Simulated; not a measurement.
# Nb6In2, r2SCAN: a self-consistent calculation at fixed positions

Program: an electronic-structure code (development build), plane waves with its own PAW datasets. The cell is strained, with displaced atoms. It was generated, and needn't be a real material.

## Input

Lengths are in Å, energies in eV and positions fractional. Keys for the starting density, mixing and convergence are left out.

```yaml
crystal:
  lattice:
    - [5.446702, -0.00437, 0.008993]
    - [-0.00437, 5.448418, 0.00563]
    - [0.008993, 0.00563, 5.436585]
  atoms:
    - { symbol: Nb, position: [0.265447, 0.997572, 0.474199] }
    - { symbol: Nb, position: [0.522541, 0.726253, 0.959492] }
    - { symbol: Nb, position: [0.734299, 0.990572, 0.508471] }
    - { symbol: Nb, position: [0.526441, 0.223326, 0.027637] }
    - { symbol: Nb, position: [0.979522, 0.507083, 0.766006] }
    - { symbol: Nb, position: [0.00606, 0.490039, 0.264592] }
    - { symbol: In, position: [0.999427, 0.012227, 0.004678] }
    - { symbol: In, position: [0.468124, 0.474838, 0.510522] }
kpoints:
  mp_grid: { grid: [4, 4, 4], shift: [0.0, 0.0, 0.5] }
magnetization:
  spin_polarized: false
scf:
  occupations: { method: fermi_dirac }
  lower_state_search: "off"
hamiltonian:
  pseudopotentials: { kind: paw }
  xc: r2scan
basis:
  ecutwfc: 500
```

## Result

- Free energy: -38604.9684 eV per cell, -4825.6211 eV per atom (its zero depends on the PAW datasets)
- Energy extrapolated to zero smearing: -38604.8080 eV per cell
- Valence electrons: 104
- k-points at the start of the run: 32
- Spin: not polarised

Electrons near each atom are the smooth valence density's integral over a sphere (radii in Å: Nb 1.40, In 1.40). The spheres may overlap, only waves up to 11 Å⁻¹ are summed, and the values aren't ionic charges.

| Atom | Electrons |
|---|---|
| Nb 1 | 11.30 |
| Nb 2 | 11.26 |
| Nb 3 | 11.28 |
| Nb 4 | 11.27 |
| Nb 5 | 11.27 |
| Nb 6 | 11.24 |
| In 7 | 11.73 |
| In 8 | 11.76 |

Long-wave Fourier components of the smooth valence density, as its integral over the cell times exp(-iG·r), in electrons:

| h k l | d, Å | Re | Im |
|---|---|---|---|
| 0 1 0 | 5.448 | 0.31 | -1.91 |
| 1 0 0 | 5.447 | -1.70 | 2.07 |
| 0 0 1 | 5.437 | -0.24 | 0.08 |
| 1 -1 0 | 3.855 | -0.39 | 0.66 |
| 1 0 1 | 3.854 | 0.10 | 2.98 |
| 0 1 1 | 3.852 | -3.27 | -2.32 |
| 1 1 0 | 3.849 | -1.47 | 1.53 |
| 0 1 -1 | 3.844 | 5.73 | 2.45 |
| 1 0 -1 | 3.841 | 6.57 | 6.01 |
| 1 1 1 | 3.147 | 3.96 | -2.99 |
| 1 -1 1 | 3.146 | -1.78 | 1.38 |
| 1 -1 -1 | 3.143 | 3.20 | -1.47 |
| 1 1 -1 | 3.136 | 0.44 | -3.63 |
| 0 2 0 | 2.724 | 26.0 | -1.52 |

This state isn't known to be the ground state.
